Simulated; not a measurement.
# SrHGeGa, PBE: a self-consistent calculation at fixed positions

Program: an electronic-structure code (development build), plane waves with its own PAW datasets. The cell is strained, with displaced atoms. It was generated, and needn't be a real material.

## Input

Lengths are in Å, energies in eV and positions fractional. Keys for the starting density, mixing and convergence are left out.

```yaml
crystal:
  lattice:
    - [4.223283, 0.007485, 0.025528]
    - [-2.10516, 3.706806, -0.00718]
    - [0.030044, 0.007588, 4.9996]
  atoms:
    - { symbol: Sr, position: [0.980462, 0.971662, 0.013759] }
    - { symbol: H, position: [0.683692, 0.351448, 0.902229] }
    - { symbol: Ge, position: [0.336605, 0.675597, 0.446158] }
    - { symbol: Ga, position: [0.652337, 0.3255, 0.54783] }
kpoints:
  mp_grid: { grid: [5, 5, 4], shift: [0.5, 0.0, 0.0] }
magnetization:
  spin_polarized: false
scf:
  occupations: { method: fermi_dirac }
  lower_state_search: "off"
hamiltonian:
  pseudopotentials: { kind: paw }
  xc: pbe
basis:
  ecutwfc: 420
```

## Result

- Free energy: -11639.9684 eV per cell, -2909.9921 eV per atom (its zero depends on the PAW datasets)
- Energy extrapolated to zero smearing: -11639.9675 eV per cell
- Valence electrons: 38
- k-points at the start of the run: 51
- Spin: not polarised

Electrons near each atom are the smooth valence density's integral over a sphere (radii in Å: Sr 1.40, H 0.66, Ge 1.40, Ga 1.40). The spheres may overlap, only waves up to 11 Å⁻¹ are summed, and the values aren't ionic charges.

| Atom | Electrons |
|---|---|
| Sr 1 | 8.04 |
| H 2 | 0.67 |
| Ge 3 | 13.09 |
| Ga 4 | 12.22 |

Long-wave Fourier components of the smooth valence density, as its integral over the cell times exp(-iG·r), in electrons:

| h k l | d, Å | Re | Im |
|---|---|---|---|
| 0 0 1 | 4.999 | -14.1 | -0.82 |
| 0 1 0 | 3.711 | -4.39 | 1.14 |
| 1 0 0 | 3.676 | -6.09 | 0.37 |
| 1 -1 0 | 3.665 | -5.16 | -0.71 |
| 0 1 1 | 2.984 | 17.9 | -0.52 |
| 1 0 1 | 2.979 | 8.68 | 1.40 |
| 0 1 -1 | 2.975 | 6.49 | 0.29 |
| 1 -1 1 | 2.969 | 18.5 | -0.95 |
| 1 0 -1 | 2.945 | 19.1 | 2.22 |
| 1 -1 -1 | 2.943 | 7.55 | -0.70 |
| 0 0 2 | 2.500 | 17.1 | 0.73 |
| 1 1 0 | 2.138 | 17.9 | 1.10 |
| 1 -2 0 | 2.131 | 17.9 | 0.08 |
| 2 -1 0 | 2.111 | 17.8 | 1.18 |

This state isn't known to be the ground state.
